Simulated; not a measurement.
# I4In5SnRb, PBE: a self-consistent calculation at fixed positions

Program: an electronic-structure code (development build), plane waves with its own PAW datasets. The cell is a crystal's, with a point defect. It was generated, and needn't be a real material.

## Input

Lengths are in Å, energies in eV and positions fractional. Keys for the starting density, mixing and convergence are left out.

```yaml
crystal:
  lattice:
    - [8.844578, 0.311928, -0.068084]
    - [-4.152151, 7.325913, -0.041046]
    - [-0.037803, -0.048142, 4.727786]
  atoms:
    - { symbol: I, position: [0.35811, 0.661978, 0.995445] }
    - { symbol: I, position: [0.805888, 0.215339, 0.452943] }
    - { symbol: I, position: [0.422377, 0.242574, 0.507069] }
    - { symbol: I, position: [0.820627, 0.596009, 0.513147] }
    - { symbol: In, position: [0.199821, 0.783991, 0.515915] }
    - { symbol: In, position: [0.593286, 0.807181, 0.522706] }
    - { symbol: In, position: [0.211574, 0.399419, 0.535452] }
    - { symbol: In, position: [0.535748, 0.441456, 0.052369] }
    - { symbol: Sn, position: [0.915252, 0.467565, 0.998147] }
    - { symbol: In, position: [0.516708, 0.047822, 0.994152] }
    - { symbol: Rb, position: [0.009999, 0.023896, 0.006037] }
kpoints:
  mp_grid: { grid: [3, 3, 4], shift: [0.5, 0.5, 0.5] }
magnetization:
  spin_polarized: false
scf:
  occupations: { method: fermi_dirac, width: 0.0104 }
  lower_state_search: "off"
hamiltonian:
  pseudopotentials: { kind: paw }
  xc: pbe
basis:
  ecutwfc: 420
```

## Result

- Free energy: -67327.6819 eV per cell, -6120.6984 eV per atom (its zero depends on the PAW datasets)
- Energy extrapolated to zero smearing: -67327.6793 eV per cell
- Valence electrons: 156
- k-points at the start of the run: 18
- Spin: not polarised

Electrons near each atom are the smooth valence density's integral over a sphere (radii in Å: I 1.40, In 1.40, Sn 1.40, Rb 1.40). The spheres may overlap, only waves up to 11 Å⁻¹ are summed, and the values aren't ionic charges.

| Atom | Electrons |
|---|---|
| I 1 | 15.19 |
| I 2 | 15.19 |
| I 3 | 15.25 |
| I 4 | 15.22 |
| In 5 | 11.43 |
| In 6 | 11.46 |
| In 7 | 11.52 |
| In 8 | 11.58 |
| Sn 9 | 12.25 |
| In 10 | 11.46 |
| Rb 11 | 7.46 |

Long-wave Fourier components of the smooth valence density, as its integral over the cell times exp(-iG·r), in electrons:

| h k l | d, Å | Re | Im |
|---|---|---|---|
| 1 0 0 | 7.847 | -19.4 | 2.98 |
| 0 1 0 | 7.467 | -24.1 | -4.48 |
| 1 -1 0 | 7.373 | -18.2 | -2.19 |
| 0 0 1 | 4.727 | -19.4 | -0.13 |
| 1 1 0 | 4.474 | 0.90 | -0.24 |
| 2 -1 0 | 4.413 | 1.33 | -9.49 |
| 1 -2 0 | 4.210 | 2.97 | 11.6 |
| 1 0 -1 | 4.091 | -13.1 | -6.58 |
| 0 1 -1 | 4.029 | 4.75 | 6.31 |
| 1 0 1 | 4.008 | -1.59 | -5.25 |
| 1 -1 -1 | 3.984 | -3.51 | 5.91 |
| 1 -1 1 | 3.974 | -5.82 | 6.82 |
| 0 1 1 | 3.959 | -6.79 | 6.33 |
| 2 0 0 | 3.923 | 2.62 | 23.3 |

This state isn't known to be the ground state.
